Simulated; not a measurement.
# Hf2Zn4, r2SCAN: a self-consistent calculation at fixed positions

Program: an electronic-structure code (development build), plane waves with its own PAW datasets. The cell matches entry 7221109 of the Crystallography Open Database, at 1.017 times its volume per atom.

## Input

Lengths are in Å, energies in eV and positions fractional. Keys for the starting density, mixing and convergence are left out.

```yaml
crystal:
  lattice:
    - [0.0, 3.680365, 3.680365]
    - [3.680365, 0.0, 3.680365]
    - [3.680365, 3.680365, 0.0]
  atoms:
    - { symbol: Hf, position: [0.0, 0.0, 0.0] }
    - { symbol: Hf, position: [0.25, 0.25, 0.25] }
    - { symbol: Zn, position: [0.625, 0.625, 0.625] }
    - { symbol: Zn, position: [0.125, 0.625, 0.625] }
    - { symbol: Zn, position: [0.625, 0.625, 0.125] }
    - { symbol: Zn, position: [0.625, 0.125, 0.625] }
kpoints:
  mp_grid: { grid: [4, 4, 4], shift: [0.0, 0.0, 0.0] }
magnetization:
  spin_polarized: false
scf:
  occupations: { method: fermi_dirac, width: 0.1157 }
  lower_state_search: "off"
hamiltonian:
  pseudopotentials: { kind: paw }
  xc: r2scan
basis:
  ecutwfc: 500
```

## Result

- Free energy: -44770.3745 eV per cell, -7461.7291 eV per atom (its zero depends on the PAW datasets)
- Energy extrapolated to zero smearing: -44770.2492 eV per cell
- Valence electrons: 100
- k-points at the start of the run: 8
- Spin: not polarised

Electrons near each atom are the smooth valence density's integral over a sphere (radii in Å: Hf 1.40, Zn 1.40). The spheres may overlap, only waves up to 11 Å⁻¹ are summed, and the values aren't ionic charges.

| Atom | Electrons |
|---|---|
| Hf 1 | 23.88 |
| Hf 2 | 23.88 |
| Zn 3 | 11.52 |
| Zn 4 | 11.52 |
| Zn 5 | 11.52 |
| Zn 6 | 11.52 |

Long-wave Fourier components of the smooth valence density, as its integral over the cell times exp(-iG·r), in electrons:

| h k l | d, Å | Re | Im |
|---|---|---|---|
| 0 0 1 | 4.250 | 6.85 | -6.85 |
| 0 1 0 | 4.250 | 6.85 | -6.85 |
| 1 0 0 | 4.250 | 6.85 | -6.85 |
| 1 1 1 | 4.250 | 6.85 | 6.85 |
| 0 1 -1 | 2.602 | 31.1 | 0.00 |
| 1 0 -1 | 2.602 | 31.1 | 0.00 |
| 1 1 2 | 2.602 | 31.1 | 0.00 |
| 1 2 1 | 2.602 | 31.1 | 0.00 |
| 1 -1 0 | 2.602 | 31.1 | 0.00 |
| 2 1 1 | 2.602 | 31.1 | 0.00 |
| 0 1 2 | 2.219 | 23.4 | 23.4 |
| 0 2 1 | 2.219 | 23.4 | 23.4 |
| 1 0 2 | 2.219 | 23.4 | 23.4 |
| 1 1 -1 | 2.219 | 23.4 | -23.4 |

This state isn't known to be the ground state.
